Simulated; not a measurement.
# Cd4Sb6S2, PBEsol: a self-consistent calculation at fixed positions

Program: an electronic-structure code (development build), plane waves with its own PAW datasets. The cell is a known structure type with other elements put in, at an estimated volume, with no exact symmetry. It was generated, and needn't be a real material.

## Input

Lengths are in Å, energies in eV and positions fractional. Keys for the starting density, mixing and convergence are left out.

```yaml
crystal:
  lattice:
    - [4.23141111, 4.62785874, -0.02554133]
    - [4.24106795, -4.63638671, -0.06421031]
    - [1.39554708, -0.03200663, -7.67928672]
  atoms:
    - { symbol: Cd, position: [0.140728, 0.854888, 0.003118] }
    - { symbol: Cd, position: [0.847712, 0.142936, 0.504182] }
    - { symbol: Cd, position: [0.649793, 0.350153, 0.930798] }
    - { symbol: Cd, position: [0.343318, 0.638824, 0.429065] }
    - { symbol: Sb, position: [0.193415, 0.106226, 0.669822] }
    - { symbol: Sb, position: [0.105223, 0.191352, 0.180603] }
    - { symbol: Sb, position: [0.022338, 0.458136, 0.95495] }
    - { symbol: Sb, position: [0.455351, 0.035171, 0.460017] }
    - { symbol: Sb, position: [0.441336, 0.354919, 0.233752] }
    - { symbol: Sb, position: [0.337813, 0.440376, 0.747635] }
    - { symbol: S, position: [0.621776, 0.861844, 0.94757] }
    - { symbol: S, position: [0.86114, 0.61245, 0.445907] }
kpoints:
  mp_grid: { grid: [3, 3, 3], shift: [0.0, 0.5, 0.5] }
magnetization:
  spin_polarized: false
scf:
  occupations: { method: fermi_dirac }
  lower_state_search: "off"
hamiltonian:
  pseudopotentials: { kind: paw }
  xc: pbesol
basis:
  ecutwfc: 420
```

## Result

- Free energy: -72944.6602 eV per cell, -6078.7217 eV per atom (its zero depends on the PAW datasets)
- Energy extrapolated to zero smearing: -72944.5390 eV per cell
- Valence electrons: 182
- k-points at the start of the run: 14
- Spin: not polarised

Electrons near each atom are the smooth valence density's integral over a sphere (radii in Å: Cd 1.40, Sb 1.40, S 1.32). The spheres may overlap, only waves up to 11 Å⁻¹ are summed, and the values aren't ionic charges.

| Atom | Electrons |
|---|---|
| Cd 1 | 18.80 |
| Cd 2 | 18.84 |
| Cd 3 | 19.04 |
| Cd 4 | 18.94 |
| Sb 5 | 13.71 |
| Sb 6 | 13.63 |
| Sb 7 | 13.74 |
| Sb 8 | 13.73 |
| Sb 9 | 13.65 |
| Sb 10 | 13.65 |
| S 11 | 4.99 |
| S 12 | 5.00 |

Long-wave Fourier components of the smooth valence density, as its integral over the cell times exp(-iG·r), in electrons:

| h k l | d, Å | Re | Im |
|---|---|---|---|
| 0 0 1 | 7.664 | 0.35 | -0.05 |
| 0 1 0 | 6.192 | -5.50 | -34.6 |
| 1 0 0 | 6.188 | -2.91 | -33.3 |
| 0 1 1 | 5.202 | -16.0 | -2.50 |
| 1 0 1 | 5.169 | 14.7 | 5.55 |
| 1 -1 0 | 4.632 | 0.52 | -0.24 |
| 1 0 -1 | 4.525 | 21.0 | -2.38 |
| 0 1 -1 | 4.505 | -21.8 | 3.41 |
| 1 1 0 | 4.160 | 32.1 | 0.43 |
| 1 1 1 | 3.986 | 1.02 | -2.55 |
| 1 -1 -1 | 3.979 | -4.41 | -35.3 |
| 1 -1 1 | 3.950 | 5.64 | -38.0 |
| 0 0 2 | 3.832 | 41.0 | 18.2 |
| 0 1 2 | 3.495 | 1.25 | -3.76 |

This state isn't known to be the ground state.
